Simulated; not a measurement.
# PdRb2Te6, a composed functional: a self-consistent calculation at fixed positions

Program: an electronic-structure code (development build), plane waves with its own PAW datasets. The cell is a known structure type with other elements put in, at an estimated volume. It was generated, and needn't be a real material.

## Input

Lengths are in Å, energies in eV and positions fractional. Keys for the starting density, mixing and convergence are left out.

```yaml
crystal:
  lattice:
    - [0.0, 5.20178, 5.20178]
    - [5.20178, 0.0, 5.20178]
    - [5.20178, 5.20178, 0.0]
  atoms:
    - { symbol: Pd, position: [0.0, 0.0, 0.0] }
    - { symbol: Rb, position: [0.25, 0.25, 0.25] }
    - { symbol: Rb, position: [0.75, 0.75, 0.75] }
    - { symbol: Te, position: [0.76, 0.24, 0.24] }
    - { symbol: Te, position: [0.24, 0.76, 0.24] }
    - { symbol: Te, position: [0.24, 0.76, 0.76] }
    - { symbol: Te, position: [0.76, 0.24, 0.76] }
    - { symbol: Te, position: [0.24, 0.24, 0.76] }
    - { symbol: Te, position: [0.76, 0.76, 0.24] }
kpoints:
  mp_grid: { grid: [3, 3, 3], shift: [0.0, 0.0, 0.0] }
magnetization:
  spin_polarized: false
scf:
  occupations: { method: fermi_dirac }
  lower_state_search: "off"
hamiltonian:
  pseudopotentials: { kind: paw }
  xc: { exchange: r2scan, correlation: pbesol }
basis:
  ecutwfc: 500
```

## Result

- Free energy: -55590.8301 eV per cell, -6176.7589 eV per atom (its zero depends on the PAW datasets)
- Energy extrapolated to zero smearing: -55590.7228 eV per cell
- Valence electrons: 132
- k-points at the start of the run: 4
- Spin: not polarised

Electrons near each atom are the smooth valence density's integral over a sphere (radii in Å: Pd 1.40, Rb 1.40, Te 1.40). The spheres may overlap, only waves up to 11 Å⁻¹ are summed, and the values aren't ionic charges.

| Atom | Electrons |
|---|---|
| Pd 1 | 17.99 |
| Rb 2 | 7.50 |
| Rb 3 | 7.50 |
| Te 4 | 14.08 |
| Te 5 | 14.08 |
| Te 6 | 14.08 |
| Te 7 | 14.08 |
| Te 8 | 14.08 |
| Te 9 | 14.08 |

Long-wave Fourier components of the smooth valence density, as its integral over the cell times exp(-iG·r), in electrons:

| h k l | d, Å | Re | Im |
|---|---|---|---|
| 0 1 0 | 6.006 | 21.1 | 0.00 |
| 1 0 0 | 6.006 | 21.1 | 0.00 |
| 1 1 1 | 6.006 | 21.1 | 0.00 |
| 0 0 1 | 6.006 | 21.1 | 0.00 |
| 0 1 1 | 5.202 | 28.3 | 0.00 |
| 1 0 1 | 5.202 | 28.3 | 0.00 |
| 1 1 0 | 5.202 | 28.3 | 0.00 |
| 0 1 -1 | 3.678 | 1.93 | 0.00 |
| 1 0 -1 | 3.678 | 1.93 | 0.00 |
| 1 1 2 | 3.678 | 1.93 | 0.00 |
| 1 2 1 | 3.678 | 1.93 | 0.00 |
| 1 -1 0 | 3.678 | 1.93 | 0.00 |
| 2 1 1 | 3.678 | 1.93 | 0.00 |
| 0 2 1 | 3.137 | 10.9 | 0.00 |

This state isn't known to be the ground state.
